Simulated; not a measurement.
# Se4Cl4Sn4, a composed functional: a self-consistent calculation at fixed positions

Program: an electronic-structure code (development build), plane waves with its own PAW datasets. The cell is a known structure type with other elements put in, at an estimated volume, with no exact symmetry. It was generated, and needn't be a real material.

## Input

Lengths are in Å, energies in eV and positions fractional. Keys for the starting density, mixing and convergence are left out.

```yaml
crystal:
  lattice:
    - [6.49561357, -0.00753538, 0.03105689]
    - [-0.00536986, 4.63966826, 0.04775302]
    - [0.05138592, 0.11088785, 10.6976592]
  atoms:
    - { symbol: Se, position: [0.400603, 0.261606, 0.514937] }
    - { symbol: Se, position: [0.089527, 0.738003, 0.009709] }
    - { symbol: Se, position: [0.903327, 0.24229, 0.974871] }
    - { symbol: Se, position: [0.598778, 0.743498, 0.483757] }
    - { symbol: Cl, position: [0.395465, 0.260636, 0.860802] }
    - { symbol: Cl, position: [0.118753, 0.765304, 0.365056] }
    - { symbol: Cl, position: [0.891676, 0.230518, 0.630774] }
    - { symbol: Cl, position: [0.603455, 0.74919, 0.139109] }
    - { symbol: Sn, position: [0.214305, 0.262197, 0.077761] }
    - { symbol: Sn, position: [0.293022, 0.765608, 0.580771] }
    - { symbol: Sn, position: [0.719698, 0.246539, 0.417838] }
    - { symbol: Sn, position: [0.793644, 0.746211, 0.913439] }
kpoints:
  mp_grid: { grid: [3, 4, 2], shift: [0.5, 0.0, 0.0] }
magnetization:
  spin_polarized: false
scf:
  occupations: { method: fermi_dirac }
  lower_state_search: "off"
hamiltonian:
  pseudopotentials: { kind: paw }
  xc:
    exchange: { pbe: { weight: 1.0, kappa: 1.146, mu: 0.1945 } }
    correlation: lda
basis:
  ecutwfc: 420
```

## Result

- Free energy: -50616.6733 eV per cell, -4218.0561 eV per atom (its zero depends on the PAW datasets)
- Energy extrapolated to zero smearing: -50616.5799 eV per cell
- Valence electrons: 148
- k-points at the start of the run: 14
- Spin: not polarised

Electrons near each atom are the smooth valence density's integral over a sphere (radii in Å: Se 1.40, Cl 1.28, Sn 1.40). The spheres may overlap, only waves up to 11 Å⁻¹ are summed, and the values aren't ionic charges.

| Atom | Electrons |
|---|---|
| Se 1 | 15.44 |
| Se 2 | 15.58 |
| Se 3 | 15.46 |
| Se 4 | 15.50 |
| Cl 5 | 6.23 |
| Cl 6 | 6.23 |
| Cl 7 | 6.24 |
| Cl 8 | 6.21 |
| Sn 9 | 12.41 |
| Sn 10 | 12.52 |
| Sn 11 | 12.43 |
| Sn 12 | 12.55 |

Long-wave Fourier components of the smooth valence density, as its integral over the cell times exp(-iG·r), in electrons:

| h k l | d, Å | Re | Im |
|---|---|---|---|
| 0 0 1 | 10.696 | -0.52 | 1.76 |
| 1 0 0 | 6.495 | 0.57 | 0.23 |
| 1 0 1 | 5.576 | 43.3 | 1.36 |
| 1 0 -1 | 5.528 | 43.9 | -1.26 |
| 0 0 2 | 5.348 | 74.4 | 3.56 |
| 0 1 0 | 4.639 | -0.89 | 0.03 |
| 0 1 1 | 4.288 | -1.34 | 0.53 |
| 0 1 -1 | 4.224 | -2.28 | -0.64 |
| 1 0 2 | 4.148 | -25.9 | 2.08 |
| 1 0 -2 | 4.109 | 28.1 | -3.51 |
| 1 -1 0 | 3.779 | 1.65 | 1.33 |
| 1 1 0 | 3.771 | 1.01 | 0.85 |
| 1 1 1 | 3.581 | -13.1 | 3.51 |
| 1 -1 -1 | 3.576 | 8.97 | -0.24 |

This state isn't known to be the ground state.
